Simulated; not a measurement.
# KCdO6N3, r2SCAN: a self-consistent calculation at fixed positions

Program: an electronic-structure code (development build), plane waves with its own PAW datasets. The cell is a slab in vacuum. It was generated, and needn't be a real material.

## Input

Lengths are in Å, energies in eV and positions fractional. Keys for the starting density, mixing and convergence are left out.

```yaml
crystal:
  lattice:
    - [5.382905, 0.0, 0.0]
    - [-0.063208, 5.379807, 0.0]
    - [0.0, 0.0, 21.14316842]
  atoms:
    - { symbol: K, position: [0.633043, 0.637842, 0.588] }
    - { symbol: Cd, position: [0.098765, 0.118299, 0.45096938] }
    - { symbol: O, position: [0.695337, 0.916703, 0.47026036] }
    - { symbol: O, position: [0.167136, 0.686277, 0.40202111] }
    - { symbol: O, position: [0.910788, 0.163159, 0.59797889] }
    - { symbol: "N", position: [0.5535, 0.11426, 0.47071669] }
    - { symbol: "N", position: [0.174576, 0.564478, 0.45524291] }
    - { symbol: "N", position: [0.114565, 0.155055, 0.56934348] }
    - { symbol: O, position: [0.675971, 0.298364, 0.46675613] }
    - { symbol: O, position: [0.150111, 0.686373, 0.50205471] }
    - { symbol: O, position: [0.315729, 0.135812, 0.59523968] }
kpoints:
  mp_grid: { grid: [4, 4, 1], shift: [0.5, 0.0, 0.0] }
magnetization:
  spin_polarized: false
scf:
  occupations: { method: fermi_dirac, width: 0.0702 }
  lower_state_search: "off"
hamiltonian:
  pseudopotentials: { kind: paw }
  xc: r2scan
efield:
  axis: 3
  dipole_correction: true
basis:
  ecutwfc: 500
```

## Result

- Free energy: -14366.7164 eV per cell, -1306.0651 eV per atom (its zero depends on the PAW datasets)
- Energy extrapolated to zero smearing: -14366.7164 eV per cell
- Valence electrons: 80
- k-points at the start of the run: 8
- Spin: not polarised

Electrons near each atom are the smooth valence density's integral over a sphere (radii in Å: K 1.40, Cd 1.40, O 0.95, N 1.02). The spheres may overlap, only waves up to 11 Å⁻¹ are summed, and the values aren't ionic charges.

| Atom | Electrons |
|---|---|
| K 1 | 7.77 |
| Cd 2 | 18.47 |
| O 3 | 5.85 |
| O 4 | 5.84 |
| O 5 | 5.95 |
| N 6 | 6.06 |
| N 7 | 6.07 |
| N 8 | 6.14 |
| O 9 | 6.10 |
| O 10 | 6.08 |
| O 11 | 6.02 |

Long-wave Fourier components of the smooth valence density, as its integral over the cell times exp(-iG·r), in electrons:

| h k l | d, Å | Re | Im |
|---|---|---|---|
| 0 0 1 | 21.143 | -72.8 | -0.47 |
| 0 0 2 | 10.572 | 53.8 | 3.07 |
| 0 0 3 | 7.048 | -29.2 | -8.73 |
| 1 0 0 | 5.383 | 14.4 | -11.2 |
| 0 1 0 | 5.380 | 15.1 | -12.2 |
| 0 0 4 | 5.286 | 6.39 | 16.7 |
| 1 0 1 | 5.216 | -18.1 | 5.67 |
| 1 0 -1 | 5.216 | -8.25 | 14.4 |
| 0 1 1 | 5.214 | -11.5 | 11.1 |
| 0 1 -1 | 5.214 | -16.8 | 11.5 |
| 1 0 2 | 4.797 | 18.0 | 0.79 |
| 1 0 -2 | 4.797 | 1.67 | -14.5 |
| 0 1 2 | 4.795 | 8.37 | -7.46 |
| 0 1 -2 | 4.795 | 14.7 | -10.2 |

This state isn't known to be the ground state.
